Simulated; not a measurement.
# Cd2Yb4Se8, r2SCAN: a self-consistent calculation at fixed positions

Program: an electronic-structure code (development build), plane waves with its own PAW datasets. The cell matches entry 1537158 of the Crystallography Open Database, at 1.045 times its volume per atom.

## Input

Lengths are in Å, energies in eV and positions fractional. Keys for the starting density, mixing and convergence are left out.

```yaml
crystal:
  lattice:
    - [0.0, 5.848602, 5.848602]
    - [5.848602, 0.0, 5.848602]
    - [5.848602, 5.848602, 0.0]
  atoms:
    - { symbol: Cd, position: [0.0, 0.0, 0.0] }
    - { symbol: Cd, position: [0.25, 0.25, 0.25] }
    - { symbol: Yb, position: [0.625, 0.625, 0.625] }
    - { symbol: Yb, position: [0.125, 0.625, 0.625] }
    - { symbol: Yb, position: [0.625, 0.625, 0.125] }
    - { symbol: Yb, position: [0.625, 0.125, 0.625] }
    - { symbol: Se, position: [0.378, 0.378, 0.378] }
    - { symbol: Se, position: [0.384, 0.872, 0.872] }
    - { symbol: Se, position: [0.378, 0.378, 0.866] }
    - { symbol: Se, position: [0.872, 0.384, 0.872] }
    - { symbol: Se, position: [0.866, 0.378, 0.378] }
    - { symbol: Se, position: [0.872, 0.872, 0.872] }
    - { symbol: Se, position: [0.378, 0.866, 0.378] }
    - { symbol: Se, position: [0.872, 0.872, 0.384] }
kpoints:
  mp_grid: { grid: [3, 3, 3], shift: [0.0, 0.0, 0.0] }
magnetization:
  spin_polarized: false
scf:
  occupations: { method: fermi_dirac }
  lower_state_search: standard
hamiltonian:
  pseudopotentials: { kind: paw }
  xc: r2scan
basis:
  ecutwfc: 500
```

## Result

- Free energy: -115605.6794 eV per cell, -8257.5485 eV per atom (its zero depends on the PAW datasets)
- Energy extrapolated to zero smearing: -115605.3315 eV per cell
- Valence electrons: 264
- k-points at the start of the run: 4
- Spin: not polarised

Electrons near each atom are the smooth valence density's integral over a sphere (radii in Å: Cd 1.40, Yb 1.40, Se 1.40). The spheres may overlap, only waves up to 11 Å⁻¹ are summed, and the values aren't ionic charges.

| Atom | Electrons |
|---|---|
| Cd 1 | 18.80 |
| Cd 2 | 18.80 |
| Yb 3 | 21.95 |
| Yb 4 | 21.95 |
| Yb 5 | 21.95 |
| Yb 6 | 21.95 |
| Se 7 | 15.12 |
| Se 8 | 15.12 |
| Se 9 | 15.12 |
| Se 10 | 15.12 |
| Se 11 | 15.12 |
| Se 12 | 15.12 |
| Se 13 | 15.12 |
| Se 14 | 15.12 |

Long-wave Fourier components of the smooth valence density, as its integral over the cell times exp(-iG·r), in electrons:

| h k l | d, Å | Re | Im |
|---|---|---|---|
| 0 0 1 | 6.753 | -14.9 | 14.9 |
| 0 1 0 | 6.753 | -14.9 | 14.9 |
| 1 0 0 | 6.753 | -14.9 | 14.9 |
| 1 1 1 | 6.753 | -14.9 | -14.9 |
| 0 1 -1 | 4.136 | 31.7 | 0.00 |
| 1 0 -1 | 4.136 | 31.7 | 0.00 |
| 1 1 2 | 4.136 | 31.7 | 0.00 |
| 1 -1 0 | 4.136 | 31.7 | 0.00 |
| 1 2 1 | 4.136 | 31.7 | 0.00 |
| 2 1 1 | 4.136 | 31.7 | 0.00 |
| 0 1 2 | 3.527 | 39.3 | 39.3 |
| 0 2 1 | 3.527 | 39.3 | 39.3 |
| 1 0 2 | 3.527 | 39.3 | 39.3 |
| 1 1 -1 | 3.527 | 39.3 | -39.3 |

This state isn't known to be the ground state.
